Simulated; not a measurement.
# In3Ce, r2SCAN: a self-consistent calculation at fixed positions

Program: an electronic-structure code (development build), plane waves with its own PAW datasets. The cell is a known structure type with other elements put in, at an estimated volume. It was generated, and needn't be a real material.

## Input

Lengths are in Å, energies in eV and positions fractional. Keys for the starting density, mixing and convergence are left out.

```yaml
crystal:
  lattice:
    - [4.592697, 0.0, 0.0]
    - [0.0, 4.592697, 0.0]
    - [0.0, 0.0, 4.592697]
  atoms:
    - { symbol: In, position: [0.0, 0.5, 0.5] }
    - { symbol: In, position: [0.5, 0.0, 0.5] }
    - { symbol: In, position: [0.5, 0.5, 0.0] }
    - { symbol: Ce, position: [0.0, 0.0, 0.0] }
kpoints:
  mp_grid: { grid: [4, 4, 4], shift: [0.0, 0.0, 0.0] }
magnetization:
  spin_polarized: false
scf:
  occupations: { method: fermi_dirac }
  lower_state_search: standard
hamiltonian:
  pseudopotentials: { kind: paw }
  xc: r2scan
basis:
  ecutwfc: 500
```

## Result

- Free energy: -23427.1996 eV per cell, -5856.7999 eV per atom (its zero depends on the PAW datasets)
- Energy extrapolated to zero smearing: -23427.0905 eV per cell
- Valence electrons: 51
- k-points at the start of the run: 10
- Spin: not polarised

Electrons near each atom are the smooth valence density's integral over a sphere (radii in Å: In 1.40, Ce 1.40). The spheres may overlap, only waves up to 11 Å⁻¹ are summed, and the values aren't ionic charges.

| Atom | Electrons |
|---|---|
| In 1 | 11.52 |
| In 2 | 11.52 |
| In 3 | 11.52 |
| Ce 4 | 9.39 |

Long-wave Fourier components of the smooth valence density, as its integral over the cell times exp(-iG·r), in electrons:

| h k l | d, Å | Re | Im |
|---|---|---|---|
| 0 0 1 | 4.593 | -2.33 | 0.00 |
| 0 1 0 | 4.593 | -2.33 | 0.00 |
| 1 0 0 | 4.593 | -2.33 | 0.00 |
| 0 1 1 | 3.248 | -3.04 | 0.00 |
| 0 1 -1 | 3.248 | -3.04 | 0.00 |
| 1 0 1 | 3.248 | -3.04 | 0.00 |
| 1 0 -1 | 3.248 | -3.04 | 0.00 |
| 1 1 0 | 3.248 | -3.04 | 0.00 |
| 1 -1 0 | 3.248 | -3.04 | 0.00 |
| 1 1 1 | 2.652 | 23.6 | 0.00 |
| 1 1 -1 | 2.652 | 23.6 | 0.00 |
| 1 -1 1 | 2.652 | 23.6 | 0.00 |
| 1 -1 -1 | 2.652 | 23.6 | 0.00 |
| 0 0 2 | 2.296 | 19.5 | 0.00 |

This state isn't known to be the ground state.
